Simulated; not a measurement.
# PSbO4, PBE: a self-consistent calculation at fixed positions

Program: an electronic-structure code (development build), plane waves with its own PAW datasets. The cell is a known structure type with other elements put in, at an estimated volume. It was generated, and needn't be a real material.

## Input

Lengths are in Å, energies in eV and positions fractional. Keys for the starting density, mixing and convergence are left out.

```yaml
crystal:
  lattice:
    - [0.0, 4.861795, 0.0]
    - [4.861795, 0.0, 0.0]
    - [2.430898, 2.430898, -3.72603]
  atoms:
    - { symbol: P, position: [0.0, 0.0, 0.0] }
    - { symbol: Sb, position: [0.75, 0.25, 0.5] }
    - { symbol: O, position: [0.391, 0.269, 0.738] }
    - { symbol: O, position: [0.731, 0.129, 0.262] }
    - { symbol: O, position: [0.871, 0.993, 0.738] }
    - { symbol: O, position: [0.007, 0.609, 0.262] }
kpoints:
  mp_grid: { grid: [5, 5, 5], shift: [0.0, 0.0, 0.0] }
magnetization:
  spin_polarized: false
scf:
  occupations: { method: fermi_dirac }
  lower_state_search: "off"
hamiltonian:
  pseudopotentials: { kind: paw }
  xc: pbe
basis:
  ecutwfc: 420
```

## Result

- Free energy: -9495.1671 eV per cell, -1582.5278 eV per atom (its zero depends on the PAW datasets)
- Energy extrapolated to zero smearing: -9495.1652 eV per cell
- Valence electrons: 44
- k-points at the start of the run: 21
- Spin: not polarised

Electrons near each atom are the smooth valence density's integral over a sphere (radii in Å: P 1.39, Sb 1.40, O 0.95). The spheres may overlap, only waves up to 11 Å⁻¹ are summed, and the values aren't ionic charges.

| Atom | Electrons |
|---|---|
| P 1 | 6.63 |
| Sb 2 | 17.53 |
| O 3 | 6.12 |
| O 4 | 6.12 |
| O 5 | 6.12 |
| O 6 | 6.12 |

Long-wave Fourier components of the smooth valence density, as the integral over the cell of the density times exp(-iG·r), in electrons:

| h k l | d, Å | Re | Im |
|---|---|---|---|
| 0 1 0 | 4.072 | 6.68 | -16.0 |
| 0 1 1 | 4.072 | 6.68 | 16.0 |
| 1 0 0 | 4.072 | 6.68 | 16.0 |
| 1 0 1 | 4.072 | 6.68 | -16.0 |
| 0 0 1 | 3.726 | -9.39 | 0.00 |
| 1 1 1 | 3.438 | -8.39 | 0.00 |
| 1 -1 0 | 3.438 | -8.39 | 0.00 |
| 1 1 0 | 2.527 | 8.68 | 12.2 |
| 1 1 2 | 2.527 | 8.68 | -12.2 |
| 1 -1 1 | 2.527 | 8.68 | 12.2 |
| 1 -1 -1 | 2.527 | 8.68 | -12.2 |
| 0 2 1 | 2.431 | -0.60 | 0.00 |
| 2 0 1 | 2.431 | -0.60 | 0.00 |
| 0 1 2 | 2.212 | -2.64 | -3.57 |

This state isn't known to be the ground state.
